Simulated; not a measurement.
# La6Br6Ga2, r2SCAN: a self-consistent calculation at fixed positions

Program: an electronic-structure code (development build), plane waves with its own PAW datasets. The cell is a slab in vacuum. It was generated, and needn't be a real material.

## Input

Lengths are in Å, energies in eV and positions fractional. Keys for the starting density, mixing and convergence are left out.

```yaml
crystal:
  lattice:
    - [6.197428, 0.0, 0.0]
    - [-0.153121, -8.302512, 0.0]
    - [0.0, 0.0, 20.288696]
  atoms:
    - { symbol: La, position: [0.004087, 0.13007, 0.159821] }
    - { symbol: La, position: [0.986922, 0.629099, 0.366952] }
    - { symbol: La, position: [0.49749, 0.376025, 0.051734] }
    - { symbol: La, position: [0.486629, 0.888251, 0.263612] }
    - { symbol: La, position: [0.509086, 0.872901, 0.047469] }
    - { symbol: La, position: [0.460317, 0.368101, 0.26569] }
    - { symbol: Br, position: [0.951596, 0.875264, 0.04864] }
    - { symbol: Br, position: [0.98414, 0.382912, 0.264664] }
    - { symbol: Br, position: [0.98079, 0.372844, 0.060001] }
    - { symbol: Br, position: [0.960359, 0.873105, 0.27105] }
    - { symbol: Br, position: [0.477058, 0.622644, 0.159201] }
    - { symbol: Br, position: [0.462165, 0.121164, 0.365701] }
    - { symbol: Ga, position: [0.464102, 0.134301, 0.156236] }
    - { symbol: Ga, position: [0.467265, 0.62025, 0.374523] }
kpoints:
  mp_grid: { grid: [3, 2, 1], shift: [0.0, 0.0, 0.0] }
magnetization:
  spin_polarized: false
scf:
  occupations: { method: fermi_dirac }
  lower_state_search: "off"
hamiltonian:
  pseudopotentials: { kind: paw }
  xc: r2scan
basis:
  ecutwfc: 500
```

## Result

- Free energy: -61942.6351 eV per cell, -4424.4739 eV per atom (its zero depends on the PAW datasets)
- Energy extrapolated to zero smearing: -61942.4834 eV per cell
- Valence electrons: 134
- k-points at the start of the run: 4
- Spin: not polarised

Electrons near each atom are the smooth valence density's integral over a sphere (radii in Å: La 1.40, Br 1.40, Ga 1.40). The spheres may overlap, only waves up to 11 Å⁻¹ are summed, and the values aren't ionic charges.

| Atom | Electrons |
|---|---|
| La 1 | 8.21 |
| La 2 | 8.22 |
| La 3 | 8.17 |
| La 4 | 8.21 |
| La 5 | 8.18 |
| La 6 | 8.22 |
| Br 7 | 6.17 |
| Br 8 | 6.21 |
| Br 9 | 6.17 |
| Br 10 | 6.22 |
| Br 11 | 6.19 |
| Br 12 | 6.17 |
| Ga 13 | 12.24 |
| Ga 14 | 11.93 |

Long-wave Fourier components of the smooth valence density, as its integral over the cell times exp(-iG·r), in electrons:

| h k l | d, Å | Re | Im |
|---|---|---|---|
| 0 0 1 | 20.289 | 25.5 | -94.0 |
| 0 0 2 | 10.144 | -19.6 | -10.9 |
| 0 1 0 | 8.303 | -0.17 | -1.43 |
| 0 1 1 | 7.684 | 9.96 | -14.5 |
| 0 1 -1 | 7.684 | 16.0 | -12.9 |
| 0 0 3 | 6.763 | 19.1 | -17.7 |
| 0 1 2 | 6.425 | -24.9 | -13.0 |
| 0 1 -2 | 6.425 | 17.9 | 23.5 |
| 1 0 0 | 6.196 | -28.9 | -4.95 |
| 1 0 1 | 5.926 | -8.29 | 23.1 |
| 1 0 -1 | 5.926 | 2.19 | -17.5 |
| 1 0 2 | 5.288 | 4.79 | 5.44 |
| 1 0 -2 | 5.288 | 2.07 | 3.02 |
| 0 1 3 | 5.244 | -10.2 | 24.6 |

This state isn't known to be the ground state.
